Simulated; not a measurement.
# In2EuAs2, r2SCAN0: a self-consistent calculation at fixed positions

Program: an electronic-structure code (development build), plane waves with its own PAW datasets. The cell is a crystal's, with a point defect. It was generated, and needn't be a real material.

## Input

Lengths are in Å, energies in eV and positions fractional. Keys for the starting density, mixing and convergence are left out.

```yaml
crystal:
  lattice:
    - [2.101515, 3.607559, -0.020514]
    - [-2.134516, 3.626612, 0.003033]
    - [-0.038182, -2.43247, 8.818234]
  atoms:
    - { symbol: In, position: [0.498947, 0.492436, 0.494878] }
    - { symbol: In, position: [0.715839, 0.710188, 0.125113] }
    - { symbol: Eu, position: [0.270493, 0.240986, 0.865605], spin: 7.0 }
    - { symbol: As, position: [0.105265, 0.109182, 0.286983] }
    - { symbol: As, position: [0.911889, 0.899729, 0.717286] }
kpoints:
  mp_grid: { grid: [3, 3, 1], shift: [0, 0, 0] }
magnetization:
  spin_polarized: true
scf:
  occupations: { method: fermi_dirac }
hamiltonian:
  pseudopotentials: { kind: paw }
  xc: r2scan0
basis:
  ecutwfc: 500
```

## Result

The hybrid ran on the mesh above. Its free energy and density were then corrected to a 5×5×2 mesh, by adding the change that an r2SCAN run showed between the two meshes.

- Free energy: -29729.9244 eV per cell, -5945.9849 eV per atom (its zero depends on the PAW datasets)
- Valence electrons: 73
- k-points at the start of the run: 5
- Spin: collinear
- Total spin moment of the cell: about 7.0 μB

Electrons near each atom are the smooth valence density's integral over a sphere (radii in Å: In 1.40, Eu 1.40, As 1.40). The spheres may overlap, only waves up to 11 Å⁻¹ are summed, and the values aren't ionic charges. The spin moments are the program's own, from other spheres that don't overlap.

| Atom | Electrons | Spin moment, μB |
|---|---|---|
| In 1 | 11.16 | 0.01 |
| In 2 | 11.44 | -0.01 |
| Eu 3 | 15.02 | 6.75 |
| As 4 | 13.99 | -0.03 |
| As 5 | 14.22 | -0.02 |

Long-wave Fourier components of the smooth valence density, as the integral over the cell of the density times exp(-iG·r), in electrons:

| h k l | d, Å | Re | Im |
|---|---|---|---|
| 0 0 1 | 8.812 | 0.69 | 2.95 |
| 0 0 2 | 4.406 | -14.1 | 4.03 |
| 0 1 0 | 3.639 | 7.73 | -3.68 |
| 1 0 0 | 3.601 | 6.54 | -3.66 |
| 1 1 -1 | 3.586 | 1.26 | -0.95 |
| 0 1 -1 | 3.530 | 2.77 | -3.49 |
| 1 0 -1 | 3.521 | 0.58 | -2.20 |
| 1 1 0 | 3.484 | -3.47 | -3.10 |
| 0 1 1 | 3.218 | 3.92 | 1.84 |
| 1 1 -2 | 3.179 | -0.82 | 3.60 |
| 1 0 1 | 3.173 | 3.52 | 0.34 |
| 1 0 -2 | 3.016 | -44.4 | 1.84 |
| 0 1 -2 | 3.005 | -44.3 | -1.04 |
| 1 1 1 | 2.978 | -41.5 | -3.16 |

This state isn't known to be the ground state. The atoms' spin moments are those before the correction to the finer mesh.
